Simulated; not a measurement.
# Dy4Si4, PBE: a self-consistent calculation at fixed positions

Program: an electronic-structure code (development build), plane waves with its own PAW datasets. The cell is a known structure type with other elements put in, at an estimated volume. It was generated, and needn't be a real material.

## Input

Lengths are in Å, energies in eV and positions fractional. Keys for the starting density, mixing and convergence are left out.

```yaml
crystal:
  lattice:
    - [5.68346116, 0.0, 0.0]
    - [0.0, 7.60368087, 0.0]
    - [0.0, 0.0, 4.0044761]
  atoms:
    - { symbol: Dy, position: [0.13, 0.18, 0.25], spin: 5.0 }
    - { symbol: Dy, position: [0.87, 0.82, 0.75], spin: 5.0 }
    - { symbol: Dy, position: [0.63, 0.32, 0.75], spin: 5.0 }
    - { symbol: Dy, position: [0.37, 0.68, 0.25], spin: 5.0 }
    - { symbol: Si, position: [0.61, 0.03, 0.25] }
    - { symbol: Si, position: [0.39, 0.97, 0.75] }
    - { symbol: Si, position: [0.11, 0.47, 0.75] }
    - { symbol: Si, position: [0.89, 0.53, 0.25] }
kpoints:
  mp_grid: { grid: [3, 3, 5], shift: [0.5, 0.0, 0.0] }
magnetization:
  spin_polarized: true
scf:
  occupations: { method: fermi_dirac }
hamiltonian:
  pseudopotentials: { kind: paw }
  xc: pbe
basis:
  ecutwfc: 420
```

## Result

- Free energy: -44970.5188 eV per cell, -5621.3148 eV per atom (its zero depends on the PAW datasets)
- Energy extrapolated to zero smearing: -44970.1733 eV per cell
- Valence electrons: 96
- k-points at the start of the run: 23 (the crystal's symmetry wasn't imposed)
- Spin: collinear
- Total spin moment of the cell: about 20.1 μB

Electrons near each atom are the smooth valence density's integral over a sphere (radii in Å: Dy 1.40, Si 1.40). The spheres may overlap, only waves up to 11 Å⁻¹ are summed, and the values aren't ionic charges. The spin moments are the program's own, from other spheres that don't overlap.

| Atom | Electrons | Spin moment, μB |
|---|---|---|
| Dy 1 | 17.86 | 4.79 |
| Dy 2 | 17.86 | 4.79 |
| Dy 3 | 17.86 | 4.79 |
| Dy 4 | 17.86 | 4.79 |
| Si 5 | 3.54 | -0.01 |
| Si 6 | 3.54 | -0.01 |
| Si 7 | 3.54 | -0.01 |
| Si 8 | 3.54 | -0.01 |

Long-wave Fourier components of the smooth valence density, as its integral over the cell times exp(-iG·r), in electrons:

| h k l | d, Å | Re | Im |
|---|---|---|---|
| 1 1 0 | 4.552 | 11.3 | 0.00 |
| 1 -1 0 | 4.552 | 11.3 | 0.00 |
| 0 2 0 | 3.802 | -30.4 | 0.00 |
| 1 0 1 | 3.273 | -35.2 | 0.00 |
| 1 0 -1 | 3.273 | 35.2 | 0.00 |
| 1 2 0 | 3.160 | -28.2 | 0.00 |
| 1 -2 0 | 3.160 | 28.2 | 0.00 |
| 1 1 1 | 3.007 | -30.5 | 0.00 |
| 1 1 -1 | 3.007 | 30.5 | 0.00 |
| 1 -1 1 | 3.007 | 30.5 | 0.00 |
| 1 -1 -1 | 3.007 | -30.5 | 0.00 |
| 2 0 0 | 2.842 | -2.49 | 0.00 |
| 0 2 1 | 2.757 | -37.5 | 0.00 |
| 0 2 -1 | 2.757 | 37.5 | 0.00 |

This state isn't known to be the ground state. An open f shell has many self-consistent states, and a run often ends in a higher one.
